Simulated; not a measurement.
# GeAu, PBEsol with spin-orbit coupling: a self-consistent calculation at fixed positions

Program: an electronic-structure code (development build), plane waves with its own PAW datasets. The cell is a known structure type with other elements put in, at an estimated volume. It was generated, and needn't be a real material.

## Input

Lengths are in Å, energies in eV and positions fractional. Keys for the starting density, mixing and convergence are left out.

```yaml
crystal:
  lattice:
    - [0.0, 2.708831, 2.708831]
    - [2.708831, 0.0, 2.708831]
    - [2.708831, 2.708831, 0.0]
  atoms:
    - { symbol: Ge, position: [0.0, 0.0, 0.0] }
    - { symbol: Au, position: [0.25, 0.25, 0.25] }
kpoints:
  mp_grid: { grid: [6, 6, 6], shift: [0.0, 0.0, 0.0] }
magnetization:
  noncollinear: true
  spin_orbit: true
scf:
  occupations: { method: fermi_dirac, width: 0.0126 }
hamiltonian:
  pseudopotentials: { kind: paw_fr }
  xc: pbesol
basis:
  ecutwfc: 420
```

## Result

- Free energy: -17296.5568 eV per cell, -8648.2784 eV per atom (its zero depends on the PAW datasets)
- Energy extrapolated to zero smearing: -17296.5561 eV per cell
- Valence electrons: 33
- k-points at the start of the run: 16
- Spin: spinor wavefunctions, with every site's spin moment under 0.01 μB

Electrons near each atom are the smooth valence density's integral over a sphere (radii in Å: Ge 1.40, Au 1.40). The spheres may overlap, only waves up to 11 Å⁻¹ are summed, and the values aren't ionic charges.

| Atom | Electrons |
|---|---|
| Ge 1 | 13.54 |
| Au 2 | 18.22 |

Long-wave Fourier components of the smooth valence density, as its integral over the cell times exp(-iG·r), in electrons:

| h k l | d, Å | Re | Im |
|---|---|---|---|
| 0 0 1 | 3.128 | 9.83 | -12.1 |
| 0 1 0 | 3.128 | 9.83 | -12.1 |
| 1 0 0 | 3.128 | 9.83 | -12.1 |
| 1 1 1 | 3.128 | 9.83 | 12.1 |
| 0 1 1 | 2.709 | -1.47 | 0.00 |
| 1 0 1 | 2.709 | -1.47 | 0.00 |
| 1 1 0 | 2.709 | -1.47 | 0.00 |
| 1 2 1 | 1.915 | 13.5 | 0.00 |
| 2 1 1 | 1.915 | 13.5 | 0.00 |
| 0 1 -1 | 1.915 | 13.5 | 0.00 |
| 1 0 -1 | 1.915 | 13.5 | 0.00 |
| 1 1 2 | 1.915 | 13.5 | 0.00 |
| 1 -1 0 | 1.915 | 13.5 | 0.00 |
| 1 1 -1 | 1.633 | 6.08 | -4.62 |

This state isn't known to be the ground state.
